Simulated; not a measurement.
# Ti5Gd, r2SCAN: a self-consistent calculation at fixed positions

Program: an electronic-structure code (development build), plane waves with its own PAW datasets. The cell is a known structure type with other elements put in, at an estimated volume. It was generated, and needn't be a real material.

## Input

Lengths are in Å, energies in eV and positions fractional. Keys for the starting density, mixing and convergence are left out.

```yaml
crystal:
  lattice:
    - [5.1199233, 0.0, 0.0]
    - [-2.55996165, 4.43398812, 0.0]
    - [0.0, 0.0, 4.20062247]
  atoms:
    - { symbol: Ti, position: [0.3333, 0.6667, 0.0], spin: 1.0 }
    - { symbol: Ti, position: [0.6666, 0.3333, 0.0], spin: 1.0 }
    - { symbol: Gd, position: [0.0, 0.0, 0.0], spin: 7.0 }
    - { symbol: Ti, position: [0.5, 0.0, 0.5], spin: 1.0 }
    - { symbol: Ti, position: [0.5, 0.5, 0.5], spin: 1.0 }
    - { symbol: Ti, position: [0.0, 0.5, 0.5], spin: 1.0 }
kpoints:
  mp_grid: { grid: [4, 4, 4], shift: [0.0, 0.0, 0.5] }
magnetization:
  spin_polarized: true
scf:
  occupations: { method: methfessel_paxton, width: 0.1525 }
hamiltonian:
  pseudopotentials: { kind: paw }
  xc: r2scan
basis:
  ecutwfc: 500
```

## Result

- Free energy: -21863.4727 eV per cell, -3643.9121 eV per atom (its zero depends on the PAW datasets)
- Energy extrapolated to zero smearing: -21863.4759 eV per cell
- Valence electrons: 78
- k-points at the start of the run: 14
- Spin: collinear
- Total spin moment of the cell: about 8.1 μB

Electrons near each atom are the smooth valence density's integral over a sphere (radii in Å: Ti 1.40, Gd 1.40). The spheres may overlap, only waves up to 11 Å⁻¹ are summed, and the values aren't ionic charges. The spin moments are the program's own, from other spheres that don't overlap.

| Atom | Electrons | Spin moment, μB |
|---|---|---|
| Ti 1 | 11.47 | 0.02 |
| Ti 2 | 11.47 | 0.02 |
| Gd 3 | 16.00 | 7.25 |
| Ti 4 | 11.51 | 0.04 |
| Ti 5 | 11.50 | 0.04 |
| Ti 6 | 11.50 | 0.04 |

Long-wave Fourier components of the smooth valence density, as its integral over the cell times exp(-iG·r), in electrons:

| h k l | d, Å | Re | Im |
|---|---|---|---|
| 0 1 0 | 4.434 | -5.16 | 0.00 |
| 1 0 0 | 4.434 | -5.16 | 0.00 |
| 1 -1 0 | 4.434 | -5.16 | 0.00 |
| 0 0 1 | 4.201 | 4.14 | 0.00 |
| 0 1 1 | 3.050 | 10.6 | 0.00 |
| 0 1 -1 | 3.050 | 10.6 | 0.00 |
| 1 0 1 | 3.050 | 10.6 | 0.00 |
| 1 0 -1 | 3.050 | 10.6 | 0.00 |
| 1 -1 1 | 3.050 | 10.6 | 0.00 |
| 1 -1 -1 | 3.050 | 10.6 | 0.00 |
| 1 1 0 | 2.560 | 15.4 | 0.00 |
| 1 -2 0 | 2.560 | 15.4 | 0.00 |
| 2 -1 0 | 2.560 | 15.4 | 0.01 |
| 0 2 0 | 2.217 | 18.4 | 0.00 |

This state isn't known to be the ground state.
